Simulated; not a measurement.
# Ti3Ag, PBE: a self-consistent calculation at fixed positions

Program: an electronic-structure code (development build), plane waves with its own PAW datasets. The cell is a slab in vacuum. It was generated, and needn't be a real material.

## Input

Lengths are in Å, energies in eV and positions fractional. Keys for the starting density, mixing and convergence are left out.

```yaml
crystal:
  lattice:
    - [3.941395, 0.0, 0.0]
    - [0.052567, 4.166859, 0.0]
    - [0.0, 0.0, 19.03315649]
  atoms:
    - { symbol: Ti, position: [0.503167, 0.005365, 0.44658909] }
    - { symbol: Ti, position: [0.517208, 0.528659, 0.54998689] }
    - { symbol: Ag, position: [0.010834, 0.055358, 0.55341091] }
    - { symbol: Ti, position: [0.991781, 0.475539, 0.45149013] }
kpoints:
  mp_grid: { grid: [5, 4, 1], shift: [0.5, 0.0, 0.0] }
magnetization:
  spin_polarized: false
scf:
  occupations: { method: fermi_dirac }
  lower_state_search: "off"
hamiltonian:
  pseudopotentials: { kind: paw }
  xc: pbe
efield:
  axis: 3
  dipole_correction: true
  amplitude: 0.239
basis:
  ecutwfc: 420
```

## Result

- Free energy: -15085.8028 eV per cell, -3771.4507 eV per atom (its zero depends on the PAW datasets)
- Energy extrapolated to zero smearing: -15085.6586 eV per cell
- Valence electrons: 55
- k-points at the start of the run: 11
- Spin: not polarised

Electrons near each atom are the smooth valence density's integral over a sphere (radii in Å: Ti 1.40, Ag 1.40). The spheres may overlap, only waves up to 11 Å⁻¹ are summed, and the values aren't ionic charges.

| Atom | Electrons |
|---|---|
| Ti 1 | 10.78 |
| Ti 2 | 10.78 |
| Ag 3 | 18.21 |
| Ti 4 | 10.87 |

Long-wave Fourier components of the smooth valence density, as its integral over the cell times exp(-iG·r), in electrons:

| h k l | d, Å | Re | Im |
|---|---|---|---|
| 0 0 1 | 19.033 | -51.4 | 2.36 |
| 0 0 2 | 9.517 | 41.5 | -4.41 |
| 0 0 3 | 6.344 | -27.6 | 5.82 |
| 0 0 4 | 4.758 | 12.5 | -6.32 |
| 0 1 0 | 4.167 | 5.56 | -5.31 |
| 0 1 1 | 4.071 | -4.33 | 6.70 |
| 0 1 -1 | 4.071 | -5.74 | 3.21 |
| 1 0 0 | 3.941 | 6.19 | 0.56 |
| 1 0 1 | 3.859 | -5.54 | 1.93 |
| 1 0 -1 | 3.859 | -6.03 | -3.01 |
| 0 1 2 | 3.817 | 2.31 | -7.17 |
| 0 1 -2 | 3.817 | 4.88 | -0.77 |
| 0 0 5 | 3.807 | 1.57 | 5.90 |
| 1 0 2 | 3.641 | 4.21 | -3.98 |

This state isn't known to be the ground state.
